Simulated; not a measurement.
# C2Cl6F6Si2, a composed functional: a self-consistent calculation at fixed positions

Program: an electronic-structure code (development build), plane waves with its own PAW datasets. The cell is disordered. It was generated, and needn't be a real material.

## Input

Lengths are in Å, energies in eV and positions fractional. Keys for the starting density, mixing and convergence are left out.

```yaml
crystal:
  lattice:
    - [6.169749, -0.84239, 0.119375]
    - [0.073471, 8.267569, 0.003161]
    - [-1.283297, -0.310994, 6.890888]
  atoms:
    - { symbol: C, position: [0.617595, 0.693743, 0.567775] }
    - { symbol: C, position: [0.665431, 0.300649, 0.616178] }
    - { symbol: Cl, position: [0.323513, 0.08343, 0.110908] }
    - { symbol: Cl, position: [0.323248, 0.498673, 0.239227] }
    - { symbol: Cl, position: [0.366145, 0.037356, 0.679465] }
    - { symbol: Cl, position: [0.909732, 0.513754, 0.415985] }
    - { symbol: F, position: [0.715552, 0.27464, 0.162822] }
    - { symbol: F, position: [0.512257, 0.806874, 0.174711] }
    - { symbol: Cl, position: [0.694844, 0.569708, 0.003079] }
    - { symbol: Cl, position: [0.289882, 0.424261, 0.708275] }
    - { symbol: Si, position: [0.814449, 0.011543, 0.446882] }
    - { symbol: Si, position: [0.809744, 0.004989, 0.963304] }
    - { symbol: F, position: [0.014683, 0.822749, 0.72253] }
    - { symbol: F, position: [0.102242, 0.622044, 0.926697] }
    - { symbol: F, position: [0.238883, 0.74303, 0.505818] }
    - { symbol: F, position: [0.95618, 0.335443, 0.906718] }
kpoints:
  mp_grid: { grid: [3, 3, 3], shift: [0.0, 0.5, 0.0] }
magnetization:
  spin_polarized: false
scf:
  occupations: { method: methfessel_paxton, width: 0.0497 }
  lower_state_search: "off"
hamiltonian:
  pseudopotentials: { kind: paw }
  xc: { exchange: { rpw86: 0.72, b88: 0.28 }, correlation: vwn5 }
basis:
  ecutwfc: 420
```

## Result

- Free energy: -13406.4546 eV per cell, -837.9034 eV per atom (its zero depends on the PAW datasets)
- Energy extrapolated to zero smearing: -13406.4533 eV per cell
- Valence electrons: 100
- k-points at the start of the run: 14
- Spin: not polarised

Electrons near each atom are the smooth valence density's integral over a sphere (radii in Å: C 1.06, Cl 1.28, F 0.96, Si 1.40). The spheres may overlap, only waves up to 11 Å⁻¹ are summed, and the values aren't ionic charges.

| Atom | Electrons |
|---|---|
| C 1 | 2.75 |
| C 2 | 2.79 |
| Cl 3 | 5.93 |
| Cl 4 | 5.81 |
| Cl 5 | 5.93 |
| Cl 6 | 5.83 |
| F 7 | 6.51 |
| F 8 | 6.49 |
| Cl 9 | 5.81 |
| Cl 10 | 5.83 |
| Si 11 | 2.26 |
| Si 12 | 2.22 |
| F 13 | 6.49 |
| F 14 | 6.41 |
| F 15 | 6.46 |
| F 16 | 6.47 |

Long-wave Fourier components of the smooth valence density, as its integral over the cell times exp(-iG·r), in electrons:

| h k l | d, Å | Re | Im |
|---|---|---|---|
| 0 1 0 | 8.183 | -13.0 | 6.72 |
| 0 0 1 | 6.915 | 6.61 | 3.45 |
| 1 0 0 | 6.095 | 0.85 | -4.76 |
| 0 1 -1 | 5.464 | -0.63 | -9.99 |
| 1 -1 0 | 5.240 | -17.9 | -4.14 |
| 0 1 1 | 5.116 | -5.12 | -6.33 |
| 1 0 -1 | 4.996 | -5.37 | -8.26 |
| 1 1 0 | 4.599 | 1.58 | -1.47 |
| 1 -1 -1 | 4.388 | -8.95 | -1.01 |
| 1 0 1 | 4.241 | 9.05 | 19.7 |
| 1 1 -1 | 4.150 | 3.50 | -4.63 |
| 0 2 0 | 4.092 | -2.66 | 2.34 |
| 1 -1 1 | 3.992 | 7.02 | 6.07 |
| 1 -2 0 | 3.632 | 3.90 | -10.8 |

This state isn't known to be the ground state.
